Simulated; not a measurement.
# Mn2C2O6, a composed functional: a self-consistent calculation at fixed positions

Program: an electronic-structure code (development build), plane waves with its own PAW datasets. The cell is a slab in vacuum. It was generated, and needn't be a real material.

## Input

Lengths are in Å, energies in eV and positions fractional. Keys for the starting density, mixing and convergence are left out.

```yaml
crystal:
  lattice:
    - [5.960976, 0.0, 0.0]
    - [-2.103075, -4.508694, 0.0]
    - [0.0, 0.0, 20.32217712]
  atoms:
    - { symbol: Mn, position: [0.907459, 0.140723, 0.46500189], spin: 4.5 }
    - { symbol: Mn, position: [0.325494, 0.829029, 0.57634186], spin: 4.5 }
    - { symbol: C, position: [0.63079, 0.510791, 0.51996951] }
    - { symbol: C, position: [0.234905, 0.77359, 0.42536564] }
    - { symbol: O, position: [0.604671, 0.30195, 0.58173773] }
    - { symbol: O, position: [0.670407, 0.787338, 0.52775553] }
    - { symbol: O, position: [0.705058, 0.365438, 0.47484261] }
    - { symbol: O, position: [0.070991, 0.310802, 0.56943138] }
    - { symbol: O, position: [0.236035, 0.552433, 0.41826227] }
    - { symbol: O, position: [0.177334, 0.87232, 0.47988289] }
kpoints:
  mp_grid: { grid: [4, 4, 1], shift: [0.5, 0.5, 0.0] }
magnetization:
  spin_polarized: true
scf:
  occupations: { method: fermi_dirac }
hamiltonian:
  pseudopotentials: { kind: paw }
  xc: { exchange: r2scan, correlation: pbe }
efield:
  axis: 3
  dipole_correction: true
basis:
  ecutwfc: 500
```

## Result

- Free energy: -11712.7060 eV per cell, -1171.2706 eV per atom (its zero depends on the PAW datasets)
- Energy extrapolated to zero smearing: -11712.7057 eV per cell
- Valence electrons: 74
- k-points at the start of the run: 8
- Spin: collinear
- Total spin moment of the cell: about 8.0 μB

Electrons near each atom are the smooth valence density's integral over a sphere (radii in Å: Mn 1.40, C 1.06, O 0.95). The spheres may overlap, only waves up to 11 Å⁻¹ are summed, and the values aren't ionic charges. The spin moments are the program's own, from other spheres that don't overlap.

| Atom | Electrons | Spin moment, μB |
|---|---|---|
| Mn 1 | 13.83 | 4.01 |
| Mn 2 | 13.56 | 4.28 |
| C 3 | 4.83 | 0.02 |
| C 4 | 5.73 | -0.12 |
| O 5 | 5.59 | -0.03 |
| O 6 | 5.92 | 0.03 |
| O 7 | 5.90 | 0.03 |
| O 8 | 5.34 | -0.87 |
| O 9 | 6.20 | -0.07 |
| O 10 | 5.91 | -0.09 |

Long-wave Fourier components of the smooth valence density, as the integral over the cell of the density times exp(-iG·r), in electrons:

| h k l | d, Å | Re | Im |
|---|---|---|---|
| 0 0 1 | 20.322 | -68.5 | 4.22 |
| 0 0 2 | 10.161 | 53.6 | -6.84 |
| 0 0 3 | 6.774 | -33.4 | 6.76 |
| 1 0 0 | 5.402 | 2.34 | -4.53 |
| 1 0 1 | 5.221 | -1.90 | -3.44 |
| 1 0 -1 | 5.221 | -3.73 | 8.80 |
| 0 0 4 | 5.080 | 12.8 | -3.79 |
| 1 0 2 | 4.770 | 2.06 | 13.3 |
| 1 0 -2 | 4.770 | 5.94 | -8.77 |
| 1 -1 0 | 4.529 | -15.9 | 8.22 |
| 0 1 0 | 4.509 | 3.72 | 0.71 |
| 1 -1 1 | 4.421 | 17.0 | -10.2 |
| 1 -1 -1 | 4.421 | 10.5 | -5.05 |
| 0 1 1 | 4.402 | -5.14 | 1.19 |

This state isn't known to be the ground state.
